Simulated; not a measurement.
# ZrO3, r2SCAN: a self-consistent calculation at fixed positions

Program: an electronic-structure code (development build), plane waves with its own PAW datasets. The system is an isolated atom, molecule or cluster in a periodic box.

## Input

Lengths are in Å, energies in eV and positions fractional. Keys for the starting density, mixing and convergence are left out.

```yaml
crystal:
  lattice:
    - [13.139254, 0.0, 0.0]
    - [0.0, 13.139254, 0.0]
    - [0.0, 0.0, 13.139254]
  atoms:
    - { symbol: Zr, position: [0.5, 0.5, 0.5] }
    - { symbol: O, position: [0.650718753, 0.5, 0.561917798] }
    - { symbol: O, position: [0.424640624, 0.630526269, 0.561917798] }
    - { symbol: O, position: [0.424640624, 0.369473731, 0.561917798] }
kpoints:
  mp_grid: { grid: [1, 1, 1], shift: [0.0, 0.0, 0.0] }
magnetization:
  spin_polarized: false
scf:
  occupations: { method: fermi_dirac }
  lower_state_search: "off"
hamiltonian:
  pseudopotentials: { kind: paw }
  xc: r2scan
basis:
  ecutwfc: 500
```

## Result

- Free energy: -5892.7678 eV per cell, -1473.1920 eV per atom (its zero depends on the PAW datasets)
- Energy extrapolated to zero smearing: -5892.5880 eV per cell
- Valence electrons: 30
- k-points at the start of the run: 1
- Spin: not polarised

Electrons near each atom are the smooth valence density's integral over a sphere (radii in Å: Zr 1.40, O 0.95). The spheres may overlap, only waves up to 11 Å⁻¹ are summed, and the values aren't ionic charges.

| Atom | Electrons |
|---|---|
| Zr 1 | 9.87 |
| O 2 | 5.36 |
| O 3 | 5.36 |
| O 4 | 5.36 |

Long-wave Fourier components of the smooth valence density, as its integral over the cell times exp(-iG·r), in electrons:

| h k l | d, Å | Re | Im |
|---|---|---|---|
| 0 0 1 | 13.139 | -27.8 | 7.31 |
| 0 1 0 | 13.139 | -25.2 | 0.00 |
| 1 0 0 | 13.139 | -25.2 | -0.64 |
| 0 1 1 | 9.291 | 23.5 | -5.67 |
| 0 1 -1 | 9.291 | 23.5 | 5.67 |
| 1 0 1 | 9.291 | 23.7 | -5.09 |
| 1 0 -1 | 9.291 | 23.2 | 6.25 |
| 1 1 0 | 9.291 | 21.0 | -1.18 |
| 1 -1 0 | 9.291 | 21.0 | -1.18 |
| 1 1 1 | 7.586 | -19.3 | 5.32 |
| 1 1 -1 | 7.586 | -20.1 | -3.18 |
| 1 -1 1 | 7.586 | -19.3 | 5.32 |
| 1 -1 -1 | 7.586 | -20.1 | -3.18 |
| 0 0 2 | 6.570 | 22.1 | -12.6 |

This state isn't known to be the ground state.
